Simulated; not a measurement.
# MnCs2Sc6, a composed functional: a self-consistent calculation at fixed positions

Program: an electronic-structure code (development build), plane waves with its own PAW datasets. The cell is a known structure type with other elements put in, at an estimated volume. It was generated, and needn't be a real material.

## Input

Lengths are in Å, energies in eV and positions fractional. Keys for the starting density, mixing and convergence are left out.

```yaml
crystal:
  lattice:
    - [0.0, 5.012237, 5.012237]
    - [5.012237, 0.0, 5.012237]
    - [5.012237, 5.012237, 0.0]
  atoms:
    - { symbol: Mn, position: [0.0, 0.0, 0.0] }
    - { symbol: Cs, position: [0.25, 0.25, 0.25] }
    - { symbol: Cs, position: [0.75, 0.75, 0.75] }
    - { symbol: Sc, position: [0.765, 0.235, 0.235] }
    - { symbol: Sc, position: [0.235, 0.765, 0.235] }
    - { symbol: Sc, position: [0.235, 0.765, 0.765] }
    - { symbol: Sc, position: [0.765, 0.235, 0.765] }
    - { symbol: Sc, position: [0.235, 0.235, 0.765] }
    - { symbol: Sc, position: [0.765, 0.765, 0.235] }
kpoints:
  mp_grid: { grid: [2, 2, 2], shift: [0, 0, 0] }
magnetization:
  spin_polarized: false
scf:
  occupations: { method: cold, width: 0.2587 }
hamiltonian:
  pseudopotentials: { kind: paw }
  xc: { preset: r2scan0, exx: 0.324 }
basis:
  ecutwfc: 500
```

## Result

The hybrid ran on the mesh above. Its free energy and density were then corrected to a 3×3×3 mesh, by adding the change that an r2SCAN run showed between the two meshes.

- Free energy: -28102.8059 eV per cell, -3122.5340 eV per atom (its zero depends on the PAW datasets)
- Valence electrons: 99
- k-points at the start of the run: 3
- Spin: not polarised

Electrons near each atom are the smooth valence density's integral over a sphere (radii in Å: Mn 1.40, Cs 1.40, Sc 1.40). The spheres may overlap, only waves up to 11 Å⁻¹ are summed, and the values aren't ionic charges.

| Atom | Electrons |
|---|---|
| Mn 1 | 15.43 |
| Cs 2 | 6.74 |
| Cs 3 | 6.74 |
| Sc 4 | 9.45 |
| Sc 5 | 9.45 |
| Sc 6 | 9.45 |
| Sc 7 | 9.45 |
| Sc 8 | 9.45 |
| Sc 9 | 9.45 |

Long-wave Fourier components of the smooth valence density, as its integral over the cell times exp(-iG·r), in electrons:

| h k l | d, Å | Re | Im |
|---|---|---|---|
| 0 0 1 | 5.788 | 19.0 | 0.00 |
| 0 1 0 | 5.788 | 19.0 | 0.00 |
| 1 0 0 | 5.788 | 19.0 | 0.00 |
| 1 1 1 | 5.788 | 19.0 | 0.00 |
| 0 1 1 | 5.012 | 19.4 | 0.00 |
| 1 0 1 | 5.012 | 19.4 | 0.00 |
| 1 1 0 | 5.012 | 19.4 | 0.00 |
| 1 -1 0 | 3.544 | 6.07 | 0.00 |
| 0 1 -1 | 3.544 | 6.07 | 0.00 |
| 1 0 -1 | 3.544 | 6.07 | 0.00 |
| 1 1 2 | 3.544 | 6.07 | 0.00 |
| 1 2 1 | 3.544 | 6.07 | 0.00 |
| 2 1 1 | 3.544 | 6.07 | 0.00 |
| 0 2 1 | 3.022 | 9.22 | 0.00 |

This state isn't known to be the ground state.
